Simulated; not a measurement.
# AgScO2, r2SCAN: a self-consistent calculation at fixed positions

Program: an electronic-structure code (development build), plane waves with its own PAW datasets. The cell is a known structure type with other elements put in, at an estimated volume. It was generated, and needn't be a real material.

## Input

Lengths are in Å, energies in eV and positions fractional. Keys for the starting density, mixing and convergence are left out.

```yaml
crystal:
  lattice:
    - [3.260972, 0.0, 0.0]
    - [-1.630486, 2.824087, 0.0]
    - [-1.630486, 0.941359, 5.871423]
  atoms:
    - { symbol: Ag, position: [0.0, 0.0, 0.0] }
    - { symbol: Sc, position: [0.5, 0.5, 0.5] }
    - { symbol: O, position: [0.1091, 0.8909, 0.3273] }
    - { symbol: O, position: [0.8909, 0.1091, 0.6727] }
kpoints:
  mp_grid: { grid: [6, 6, 3], shift: [0.5, 0.5, 0.0] }
magnetization:
  spin_polarized: false
scf:
  occupations: { method: fermi_dirac, width: 0.0121 }
  lower_state_search: "off"
hamiltonian:
  pseudopotentials: { kind: paw }
  xc: r2scan
basis:
  ecutwfc: 500
```

## Result

- Free energy: -10886.1726 eV per cell, -2721.5432 eV per atom (its zero depends on the PAW datasets)
- Energy extrapolated to zero smearing: -10886.1726 eV per cell
- Valence electrons: 42
- k-points at the start of the run: 33
- Spin: not polarised

Electrons near each atom are the smooth valence density's integral over a sphere (radii in Å: Ag 1.40, Sc 1.40, O 0.95). The spheres may overlap, only waves up to 11 Å⁻¹ are summed, and the values aren't ionic charges.

| Atom | Electrons |
|---|---|
| Ag 1 | 18.48 |
| Sc 2 | 9.90 |
| O 3 | 5.81 |
| O 4 | 5.81 |

Long-wave Fourier components of the smooth valence density, as its integral over the cell times exp(-iG·r), in electrons:

| h k l | d, Å | Re | Im |
|---|---|---|---|
| 0 0 1 | 5.871 | 2.48 | 0.00 |
| 0 0 2 | 2.936 | 13.7 | 0.00 |
| 0 1 0 | 2.788 | 12.7 | 0.00 |
| 1 0 0 | 2.788 | 12.7 | 0.00 |
| 1 -1 -1 | 2.788 | 12.7 | 0.00 |
| 0 1 1 | 2.689 | 18.9 | 0.00 |
| 1 0 -1 | 2.689 | 18.9 | 0.00 |
| 1 -1 0 | 2.689 | 18.9 | 0.00 |
| 0 1 -1 | 2.377 | 8.41 | 0.00 |
| 1 0 1 | 2.377 | 8.41 | 0.00 |
| 1 -1 -2 | 2.377 | 8.41 | 0.00 |
| 0 1 2 | 2.204 | -1.78 | 0.00 |
| 1 0 -2 | 2.204 | -1.78 | 0.00 |
| 1 -1 1 | 2.204 | -1.78 | 0.00 |

This state isn't known to be the ground state.
